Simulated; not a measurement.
# Br4Cr2, a composed functional: a self-consistent calculation at fixed positions

Program: an electronic-structure code (development build), plane waves with its own PAW datasets. The cell is a known structure type with other elements put in, then strained and with its atoms displaced. It was generated, and needn't be a real material.

## Input

Lengths are in Å, energies in eV and positions fractional. Keys for the starting density, mixing and convergence are left out.

```yaml
crystal:
  lattice:
    - [-0.004567, 3.396992, -0.047701]
    - [4.703909, -1.704678, -0.001675]
    - [-0.667439, 1.796577, -7.222165]
  atoms:
    - { symbol: Br, position: [0.589545, 0.802967, 0.60382] }
    - { symbol: Br, position: [0.401398, 0.161584, 0.419708] }
    - { symbol: Br, position: [0.121217, 0.273024, 0.988365] }
    - { symbol: Br, position: [0.849721, 0.741331, 0.027972] }
    - { symbol: Cr, position: [0.844688, 0.38708, 0.707858] }
    - { symbol: Cr, position: [0.159761, 0.641764, 0.301485] }
kpoints:
  mp_grid: { grid: [6, 4, 3], shift: [0.5, 0.5, 0.0] }
magnetization:
  spin_polarized: false
scf:
  occupations: { method: fermi_dirac, width: 0.017 }
  lower_state_search: "off"
hamiltonian:
  pseudopotentials: { kind: paw }
  xc: { exchange: { pbe: 0.16, slater: 0.84 }, correlation: lda }
total_charge: -1
basis:
  ecutwfc: 420
```

## Result

- Free energy: -17514.0120 eV per cell, -2919.0020 eV per atom (its zero depends on the PAW datasets)
- Energy extrapolated to zero smearing: -17514.0057 eV per cell
- Valence electrons: 57
- k-points at the start of the run: 36
- Spin: not polarised

Electrons near each atom are the smooth valence density's integral over a sphere (radii in Å: Br 1.40, Cr 1.40). The spheres may overlap, only waves up to 11 Å⁻¹ are summed, and the values aren't ionic charges.

| Atom | Electrons |
|---|---|
| Br 1 | 6.26 |
| Br 2 | 6.28 |
| Br 3 | 6.33 |
| Br 4 | 6.33 |
| Cr 5 | 13.16 |
| Cr 6 | 13.20 |

Long-wave Fourier components of the smooth valence density, as its integral over the cell times exp(-iG·r), in electrons:

| h k l | d, Å | Re | Im |
|---|---|---|---|
| 0 0 1 | 7.200 | -5.57 | 0.33 |
| 0 1 0 | 4.684 | -13.0 | 1.96 |
| 0 1 -1 | 4.091 | -11.5 | 0.89 |
| 0 1 1 | 3.780 | 12.3 | -2.59 |
| 0 0 2 | 3.600 | -7.16 | -0.15 |
| 1 -1 1 | 3.154 | 8.58 | 1.39 |
| 1 0 0 | 3.119 | 9.52 | 0.05 |
| 1 0 1 | 3.115 | -11.6 | 0.92 |
| 1 -1 0 | 3.081 | -13.9 | -0.98 |
| 0 1 -2 | 2.982 | 12.8 | -1.71 |
| 0 1 2 | 2.742 | 8.65 | -0.77 |
| 1 -1 2 | 2.729 | 19.2 | -0.70 |
| 1 0 -1 | 2.663 | 17.9 | 0.95 |
| 1 0 2 | 2.654 | 4.54 | -0.15 |

This state isn't known to be the ground state.
